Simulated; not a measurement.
# Co3S2Sn2, a composed functional: a self-consistent calculation at fixed positions

Program: an electronic-structure code (development build), plane waves with its own PAW datasets. The cell is strained, with displaced atoms. It was generated, and needn't be a real material.

## Input

Lengths are in Å, energies in eV and positions fractional. Keys for the starting density, mixing and convergence are left out.

```yaml
crystal:
  lattice:
    - [2.472585, 4.470071, -0.138744]
    - [-2.811783, 4.665907, 0.001618]
    - [-0.001578, -3.109987, 4.557958]
  atoms:
    - { symbol: Co, position: [0.98205, 0.012813, 0.476273] }
    - { symbol: Co, position: [0.485361, 0.020057, 0.513289] }
    - { symbol: Co, position: [0.981419, 0.514284, 0.460315] }
    - { symbol: S, position: [0.255061, 0.282024, 0.844526] }
    - { symbol: S, position: [0.719794, 0.721803, 0.175565] }
    - { symbol: Sn, position: [0.567001, 0.46765, 0.513928] }
    - { symbol: Sn, position: [0.035924, 0.932844, 0.981296] }
kpoints:
  mp_grid: { grid: [4, 4, 4], shift: [0.5, 0.5, 0.0] }
magnetization:
  spin_polarized: false
scf:
  occupations: { method: fermi_dirac, width: 0.0355 }
  lower_state_search: "off"
hamiltonian:
  pseudopotentials: { kind: paw }
  xc:
    exchange: { pbe: { weight: 1.0, kappa: 0.677, mu: 0.1858 } }
    correlation: lyp
basis:
  ecutwfc: 420
```

## Result

- Free energy: -29107.1687 eV per cell, -4158.1670 eV per atom (its zero depends on the PAW datasets)
- Energy extrapolated to zero smearing: -29107.1556 eV per cell
- Valence electrons: 91
- k-points at the start of the run: 32
- Spin: not polarised

Electrons near each atom are the smooth valence density's integral over a sphere (radii in Å: Co 1.39, S 1.32, Sn 1.40). The spheres may overlap, only waves up to 11 Å⁻¹ are summed, and the values aren't ionic charges.

| Atom | Electrons |
|---|---|
| Co 1 | 17.49 |
| Co 2 | 17.16 |
| Co 3 | 17.50 |
| S 4 | 5.60 |
| S 5 | 6.05 |
| Sn 6 | 12.42 |
| Sn 7 | 12.26 |

Long-wave Fourier components of the smooth valence density, as its integral over the cell times exp(-iG·r), in electrons:

| h k l | d, Å | Re | Im |
|---|---|---|---|
| 0 0 1 | 4.506 | -39.5 | -2.71 |
| 0 1 0 | 4.498 | 12.4 | 0.47 |
| 1 1 -1 | 4.361 | 12.6 | 1.15 |
| 1 0 0 | 4.127 | 14.0 | 3.82 |
| 0 1 -1 | 3.813 | -2.60 | 4.42 |
| 1 0 -1 | 3.806 | -2.30 | -2.52 |
| 1 1 0 | 3.723 | -1.81 | -0.08 |
| 0 1 1 | 2.789 | 5.48 | 8.15 |
| 1 1 -2 | 2.757 | 7.14 | 0.74 |
| 1 2 -1 | 2.722 | 6.96 | 9.85 |
| 1 -1 0 | 2.634 | 4.10 | -10.9 |
| 1 0 1 | 2.609 | 5.98 | -11.4 |
| 2 1 -1 | 2.550 | 4.98 | -6.65 |
| 1 0 -2 | 2.371 | 7.23 | -10.7 |

This state isn't known to be the ground state.
